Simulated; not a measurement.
# NbN, r2SCAN with spin-orbit coupling: a self-consistent calculation at fixed positions

Program: an electronic-structure code (development build), plane waves with its own PAW datasets. The cell is a crystal's, with a point defect. It was generated, and needn't be a real material.

## Input

Lengths are in Å, energies in eV and positions fractional. Keys for the starting density, mixing and convergence are left out.

```yaml
crystal:
  lattice:
    - [0.026693, 2.243222, 2.107439]
    - [2.257554, -0.009092, 2.143223]
    - [2.286061, 2.307513, -0.037598]
  atoms:
    - { symbol: Nb, position: [0.991072, 0.990065, 0.00695], spin: 1, spin_axis: [0.70375, 0.71035, -0.01157] }
    - { symbol: "N", position: [0.489716, 0.526664, 0.438587] }
kpoints:
  mp_grid: { grid: [7, 7, 7], shift: [0.0, 0.5, 0.5] }
magnetization:
  noncollinear: true
  spin_orbit: true
scf:
  occupations: { method: fermi_dirac }
hamiltonian:
  pseudopotentials: { kind: paw_fr }
  xc: r2scan
basis:
  ecutwfc: 500
```

## Result

- Free energy: -4945.0758 eV per cell, -2472.5379 eV per atom (its zero depends on the PAW datasets)
- Energy extrapolated to zero smearing: -4945.0605 eV per cell
- Valence electrons: 18
- k-points at the start of the run: 343
- Spin: spinor wavefunctions, with every site's spin moment under 0.01 μB

Electrons near each atom are the smooth valence density's integral over a sphere (radii in Å: Nb 1.40, N 1.02). The spheres may overlap, only waves up to 11 Å⁻¹ are summed, and the values aren't ionic charges.

| Atom | Electrons |
|---|---|
| Nb 1 | 11.70 |
| N 2 | 5.10 |

Long-wave Fourier components of the smooth valence density, as its integral over the cell times exp(-iG·r), in electrons:

| h k l | d, Å | Re | Im |
|---|---|---|---|
| 0 0 1 | 2.619 | 2.93 | -1.43 |
| 0 1 0 | 2.577 | 2.66 | 0.87 |
| 1 1 1 | 2.559 | 2.70 | -0.43 |
| 1 0 0 | 2.521 | 2.52 | 0.12 |
| 1 0 1 | 2.278 | 7.00 | 1.17 |
| 0 1 1 | 2.258 | 7.10 | 0.63 |
| 1 1 0 | 2.143 | 6.48 | 0.26 |
| 1 1 2 | 1.624 | 3.32 | 0.93 |
| 0 1 -1 | 1.588 | 3.15 | -0.46 |
| 1 -1 0 | 1.585 | 3.33 | 0.28 |
| 1 0 -1 | 1.555 | 3.08 | -0.20 |
| 1 2 1 | 1.554 | 3.12 | 0.40 |
| 2 1 1 | 1.536 | 2.93 | 0.63 |
| 1 0 2 | 1.387 | 0.82 | -0.61 |

This state isn't known to be the ground state.
